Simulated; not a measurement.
# K2Cd2Sb2, r2SCAN: a self-consistent calculation at fixed positions

Program: an electronic-structure code (development build), plane waves with its own PAW datasets. The cell is a known structure type with other elements put in, at an estimated volume. It was generated, and needn't be a real material.

## Input

Lengths are in Å, energies in eV and positions fractional. Keys for the starting density, mixing and convergence are left out.

```yaml
crystal:
  lattice:
    - [4.795279, 0.0, 0.0]
    - [-2.397639, 4.152838, 0.0]
    - [0.0, 0.0, 11.090403]
  atoms:
    - { symbol: K, position: [0.0, 0.0, 0.0] }
    - { symbol: K, position: [0.0, 0.0, 0.5] }
    - { symbol: Cd, position: [0.3333, 0.6667, 0.75] }
    - { symbol: Cd, position: [0.6666, 0.3333, 0.25] }
    - { symbol: Sb, position: [0.3333, 0.6667, 0.25] }
    - { symbol: Sb, position: [0.6666, 0.3333, 0.75] }
kpoints:
  mp_grid: { grid: [4, 4, 2], shift: [0.0, 0.0, 0.0] }
magnetization:
  spin_polarized: false
scf:
  occupations: { method: fermi_dirac, width: 0.0187 }
  lower_state_search: "off"
hamiltonian:
  pseudopotentials: { kind: paw }
  xc: r2scan
basis:
  ecutwfc: 500
```

## Result

- Free energy: -32622.4334 eV per cell, -5437.0722 eV per atom (its zero depends on the PAW datasets)
- Energy extrapolated to zero smearing: -32622.4334 eV per cell
- Valence electrons: 88
- k-points at the start of the run: 14
- Spin: not polarised

Electrons near each atom are the smooth valence density's integral over a sphere (radii in Å: K 1.40, Cd 1.40, Sb 1.40). The spheres may overlap, only waves up to 11 Å⁻¹ are summed, and the values aren't ionic charges.

| Atom | Electrons |
|---|---|
| K 1 | 7.80 |
| K 2 | 7.80 |
| Cd 3 | 18.76 |
| Cd 4 | 18.76 |
| Sb 5 | 13.18 |
| Sb 6 | 13.18 |

Long-wave Fourier components of the smooth valence density, as the integral over the cell of the density times exp(-iG·r), in electrons:

| h k l | d, Å | Re | Im |
|---|---|---|---|
| 0 0 2 | 5.545 | -46.0 | 0.00 |
| 0 1 0 | 4.153 | -14.5 | 0.00 |
| 1 0 0 | 4.153 | -14.5 | -0.01 |
| 1 -1 0 | 4.153 | -14.5 | -0.01 |
| 0 1 1 | 3.889 | -8.17 | 0.00 |
| 0 1 -1 | 3.889 | 8.17 | 0.00 |
| 1 0 1 | 3.889 | 8.17 | 0.00 |
| 1 0 -1 | 3.889 | -8.17 | 0.00 |
| 1 -1 1 | 3.889 | -8.17 | 0.00 |
| 1 -1 -1 | 3.889 | 8.17 | 0.00 |
| 0 1 2 | 3.324 | 34.9 | 0.00 |
| 0 1 -2 | 3.324 | 34.9 | 0.00 |
| 1 0 2 | 3.324 | 34.9 | 0.01 |
| 1 0 -2 | 3.324 | 34.9 | 0.01 |

This state isn't known to be the ground state.
